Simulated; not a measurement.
# Mn2V2As2, PBE: a self-consistent calculation at fixed positions

Program: an electronic-structure code (development build), plane waves with its own PAW datasets. The cell matches entry 1008988 of the Crystallography Open Database, at 0.980 times its volume per atom.

## Input

Lengths are in Å, energies in eV and positions fractional. Keys for the starting density, mixing and convergence are left out.

```yaml
crystal:
  lattice:
    - [3.696509, 0.0, 0.0]
    - [0.0, 3.696509, 0.0]
    - [0.0, 0.0, 6.438599]
  atoms:
    - { symbol: Mn, position: [0.0, 0.5, 0.351] }
    - { symbol: Mn, position: [0.5, 0.0, 0.649] }
    - { symbol: V, position: [0.0, 0.0, 0.0] }
    - { symbol: V, position: [0.5, 0.5, 0.0] }
    - { symbol: As, position: [0.0, 0.5, 0.727] }
    - { symbol: As, position: [0.5, 0.0, 0.273] }
kpoints:
  mp_grid: { grid: [5, 5, 3], shift: [0.5, 0.5, 0.0] }
magnetization:
  spin_polarized: false
scf:
  occupations: { method: fermi_dirac }
  lower_state_search: "off"
hamiltonian:
  pseudopotentials: { kind: paw }
  xc: pbe
basis:
  ecutwfc: 420
```

## Result

- Free energy: -23335.2578 eV per cell, -3889.2096 eV per atom (its zero depends on the PAW datasets)
- Energy extrapolated to zero smearing: -23335.1260 eV per cell
- Valence electrons: 86
- k-points at the start of the run: 12
- Spin: not polarised

Electrons near each atom are the smooth valence density's integral over a sphere (radii in Å: Mn 1.40, V 1.40, As 1.40). The spheres may overlap, only waves up to 11 Å⁻¹ are summed, and the values aren't ionic charges.

| Atom | Electrons |
|---|---|
| Mn 1 | 14.45 |
| Mn 2 | 14.45 |
| V 3 | 12.48 |
| V 4 | 12.48 |
| As 5 | 14.45 |
| As 6 | 14.45 |

Long-wave Fourier components of the smooth valence density, as its integral over the cell times exp(-iG·r), in electrons:

| h k l | d, Å | Re | Im |
|---|---|---|---|
| 0 0 1 | 6.439 | 3.13 | 0.00 |
| 0 0 2 | 3.219 | -9.00 | 0.00 |
| 0 1 1 | 3.206 | 0.00 | -3.23 |
| 0 1 -1 | 3.206 | 0.00 | 3.23 |
| 1 0 1 | 3.206 | 0.00 | 3.23 |
| 1 0 -1 | 3.206 | 0.00 | -3.23 |
| 1 1 0 | 2.614 | -22.2 | 0.00 |
| 1 -1 0 | 2.614 | -22.2 | 0.00 |
| 0 1 2 | 2.428 | 0.00 | -12.1 |
| 0 1 -2 | 2.428 | 0.00 | 12.1 |
| 1 0 2 | 2.428 | 0.00 | 12.1 |
| 1 0 -2 | 2.428 | 0.00 | -12.1 |
| 1 1 1 | 2.422 | 26.9 | 0.00 |
| 1 1 -1 | 2.422 | 26.9 | 0.00 |

This state isn't known to be the ground state.
